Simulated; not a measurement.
# Ca4Sb2, revPBE: a self-consistent calculation at fixed positions

Program: an electronic-structure code (development build), plane waves with its own PAW datasets. The cell is a known structure type with other elements put in, at an estimated volume. It was generated, and needn't be a real material.

## Input

Lengths are in Å, energies in eV and positions fractional. Keys for the starting density, mixing and convergence are left out.

```yaml
crystal:
  lattice:
    - [0.0, 4.762648, 0.0]
    - [4.762648, 0.0, 0.0]
    - [2.381324, 2.381324, -8.286075]
  atoms:
    - { symbol: Ca, position: [0.5, 0.0, 0.0] }
    - { symbol: Ca, position: [0.0, 0.5, 0.0] }
    - { symbol: Ca, position: [0.32825, 0.32825, 0.3435] }
    - { symbol: Ca, position: [0.67175, 0.67175, 0.6565] }
    - { symbol: Sb, position: [0.13666, 0.13666, 0.72668] }
    - { symbol: Sb, position: [0.86334, 0.86334, 0.27332] }
kpoints:
  mp_grid: { grid: [4, 4, 2], shift: [0.0, 0.0, 0.5] }
magnetization:
  spin_polarized: false
scf:
  occupations: { method: fermi_dirac }
  lower_state_search: "off"
hamiltonian:
  pseudopotentials: { kind: paw }
  xc: revpbe
basis:
  ecutwfc: 420
```

## Result

- Free energy: -20266.4512 eV per cell, -3377.7419 eV per atom (its zero depends on the PAW datasets)
- Energy extrapolated to zero smearing: -20266.4290 eV per cell
- Valence electrons: 70
- k-points at the start of the run: 10
- Spin: not polarised

Electrons near each atom are the smooth valence density's integral over a sphere (radii in Å: Ca 1.40, Sb 1.40). The spheres may overlap, only waves up to 11 Å⁻¹ are summed, and the values aren't ionic charges.

| Atom | Electrons |
|---|---|
| Ca 1 | 8.47 |
| Ca 2 | 8.47 |
| Ca 3 | 8.36 |
| Ca 4 | 8.36 |
| Sb 5 | 13.22 |
| Sb 6 | 13.22 |

Long-wave Fourier components of the smooth valence density, as its integral over the cell times exp(-iG·r), in electrons:

| h k l | d, Å | Re | Im |
|---|---|---|---|
| 0 0 1 | 8.286 | 4.07 | 0.00 |
| 0 1 0 | 4.577 | 8.33 | 0.00 |
| 0 1 1 | 4.577 | 8.33 | 0.00 |
| 1 0 0 | 4.577 | 8.33 | 0.00 |
| 1 0 1 | 4.577 | 8.33 | 0.00 |
| 0 0 2 | 4.143 | -12.8 | 0.00 |
| 0 1 2 | 3.607 | -4.79 | 0.00 |
| 0 1 -1 | 3.607 | -4.78 | 0.00 |
| 1 0 2 | 3.607 | -4.79 | 0.00 |
| 1 0 -1 | 3.607 | -4.78 | 0.00 |
| 1 1 1 | 3.368 | 19.7 | 0.00 |
| 1 -1 0 | 3.368 | 19.7 | 0.00 |
| 1 1 0 | 3.120 | -20.5 | 0.00 |
| 1 1 2 | 3.120 | -20.5 | 0.00 |

This state isn't known to be the ground state.
